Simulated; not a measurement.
# Sb2Au2Na4, r2SCAN: a self-consistent calculation at fixed positions

Program: an electronic-structure code (development build), plane waves with its own PAW datasets. The cell is strained, with displaced atoms. It was generated, and needn't be a real material.

## Input

Lengths are in Å, energies in eV and positions fractional. Keys for the starting density, mixing and convergence are left out.

```yaml
crystal:
  lattice:
    - [4.718241, 3.845495, 0.029851]
    - [4.673627, -3.79075, -0.015169]
    - [-0.009242, -0.034774, -5.907847]
  atoms:
    - { symbol: Sb, position: [0.225618, 0.766529, 0.751131] }
    - { symbol: Sb, position: [0.822866, 0.209543, 0.23329] }
    - { symbol: Au, position: [0.488049, 0.479854, 0.961453] }
    - { symbol: Au, position: [0.492252, 0.505645, 0.467829] }
    - { symbol: Na, position: [0.646094, 0.872467, 0.792383] }
    - { symbol: Na, position: [0.372405, 0.011738, 0.200028] }
    - { symbol: Na, position: [0.01413, 0.631786, 0.208724] }
    - { symbol: Na, position: [0.981527, 0.295124, 0.764525] }
kpoints:
  mp_grid: { grid: [3, 3, 3], shift: [0.5, 0.0, 0.5] }
magnetization:
  spin_polarized: false
scf:
  occupations: { method: methfessel_paxton, width: 0.0822 }
  lower_state_search: "off"
hamiltonian:
  pseudopotentials: { kind: paw }
  xc: r2scan
basis:
  ecutwfc: 500
```

## Result

- Free energy: -45283.2035 eV per cell, -5660.4004 eV per atom (its zero depends on the PAW datasets)
- Energy extrapolated to zero smearing: -45283.2035 eV per cell
- Valence electrons: 104
- k-points at the start of the run: 14
- Spin: not polarised

Electrons near each atom are the smooth valence density's integral over a sphere (radii in Å: Sb 1.40, Au 1.40, Na 1.40). The spheres may overlap, only waves up to 11 Å⁻¹ are summed, and the values aren't ionic charges.

| Atom | Electrons |
|---|---|
| Sb 1 | 13.36 |
| Sb 2 | 13.17 |
| Au 3 | 17.98 |
| Au 4 | 17.85 |
| Na 5 | 8.30 |
| Na 6 | 8.22 |
| Na 7 | 8.25 |
| Na 8 | 8.24 |

Long-wave Fourier components of the smooth valence density, as the integral over the cell of the density times exp(-iG·r), in electrons:

| h k l | d, Å | Re | Im |
|---|---|---|---|
| 1 0 0 | 5.958 | -20.1 | -2.39 |
| 0 0 1 | 5.907 | 8.70 | 1.03 |
| 0 1 0 | 5.891 | -22.7 | 2.19 |
| 1 1 0 | 4.696 | 34.9 | -4.21 |
| 1 0 -1 | 4.219 | -8.55 | 3.47 |
| 0 1 1 | 4.186 | -12.0 | -2.85 |
| 1 0 1 | 4.172 | 9.44 | -2.63 |
| 0 1 -1 | 4.157 | 17.3 | 0.05 |
| 1 -1 0 | 3.818 | -2.25 | 8.16 |
| 1 1 -1 | 3.681 | -7.98 | -0.19 |
| 1 1 1 | 3.671 | 0.02 | 3.78 |
| 1 -1 -1 | 3.224 | 9.56 | -7.25 |
| 1 -1 1 | 3.189 | -16.7 | 4.41 |
| 2 0 0 | 2.979 | 20.4 | 7.86 |

This state isn't known to be the ground state.
